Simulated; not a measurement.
# Co2F6NaMo, a composed functional: a self-consistent calculation at fixed positions

Program: an electronic-structure code (development build), plane waves with its own PAW datasets. The cell is a known structure type with other elements put in, then strained and with its atoms displaced. It was generated, and needn't be a real material.

## Input

Lengths are in Å, energies in eV and positions fractional. Keys for the starting density, mixing and convergence are left out.

```yaml
crystal:
  lattice:
    - [-0.137932, 3.99652, 4.111614]
    - [4.006606, -0.055746, 4.029428]
    - [3.949947, 3.857675, 0.000913]
  atoms:
    - { symbol: Co, position: [0.257732, 0.257168, 0.244592], spin: 3.0 }
    - { symbol: Co, position: [0.744476, 0.754537, 0.745688], spin: 3.0 }
    - { symbol: F, position: [0.76488, 0.232396, 0.237733] }
    - { symbol: F, position: [0.234701, 0.762565, 0.231725] }
    - { symbol: F, position: [0.242296, 0.750561, 0.766363] }
    - { symbol: F, position: [0.770954, 0.227188, 0.757025] }
    - { symbol: F, position: [0.230821, 0.237392, 0.759888] }
    - { symbol: F, position: [0.767446, 0.773624, 0.232116] }
    - { symbol: Na, position: [0.504867, 0.507028, 0.49578] }
    - { symbol: Mo, position: [0.00681, 0.009505, 0.992428], spin: -2.0 }
kpoints:
  mp_grid: { grid: [4, 4, 4], shift: [0.5, 0.5, 0.5] }
magnetization:
  spin_polarized: true
scf:
  occupations: { method: fermi_dirac }
hamiltonian:
  pseudopotentials: { kind: paw }
  xc:
    exchange: { pbe: { weight: 1.0, kappa: 0.985, mu: 0.2363 } }
    correlation: { pbe: { weight: 1.0, beta: 0.0848 } }
basis:
  ecutwfc: 420
```

## Result

- Free energy: -21569.1411 eV per cell, -2156.9141 eV per atom (its zero depends on the PAW datasets)
- Energy extrapolated to zero smearing: -21569.0444 eV per cell
- Valence electrons: 99
- k-points at the start of the run: 32
- Spin: collinear
- Total spin moment of the cell: about 2.1 μB

Electrons near each atom are the smooth valence density's integral over a sphere (radii in Å: Co 1.39, F 0.96, Na 1.40, Mo 1.40). The spheres may overlap, only waves up to 11 Å⁻¹ are summed, and the values aren't ionic charges. The spin moments are the program's own, from other spheres that don't overlap.

| Atom | Electrons | Spin moment, μB |
|---|---|---|
| Co 1 | 15.69 | 2.05 |
| Co 2 | 15.69 | 2.04 |
| F 3 | 6.77 | -0.04 |
| F 4 | 6.79 | -0.03 |
| F 5 | 6.75 | -0.02 |
| F 6 | 6.79 | -0.03 |
| F 7 | 6.79 | -0.04 |
| F 8 | 6.75 | -0.01 |
| Na 9 | 8.79 | 0.00 |
| Mo 10 | 14.01 | -1.09 |

Long-wave Fourier components of the smooth valence density, as its integral over the cell times exp(-iG·r), in electrons:

| h k l | d, Å | Re | Im |
|---|---|---|---|
| 1 0 0 | 4.784 | 5.42 | -0.23 |
| 0 1 0 | 4.657 | 6.06 | -0.21 |
| 1 1 1 | 4.570 | 7.81 | -0.12 |
| 0 0 1 | 4.566 | 6.01 | 0.33 |
| 1 1 0 | 4.069 | 1.47 | 0.59 |
| 0 1 1 | 4.043 | 1.19 | 0.14 |
| 1 0 1 | 3.951 | 1.31 | -0.92 |
| 1 -1 0 | 2.897 | 28.3 | 2.72 |
| 1 0 -1 | 2.896 | 28.2 | -2.23 |
| 2 1 1 | 2.863 | 28.2 | -2.12 |
| 1 2 1 | 2.841 | 27.9 | -2.14 |
| 0 1 -1 | 2.807 | 27.7 | -1.51 |
| 1 1 2 | 2.760 | 27.3 | -0.49 |
| 1 -1 -1 | 2.486 | 1.09 | -0.07 |

This state isn't known to be the ground state.
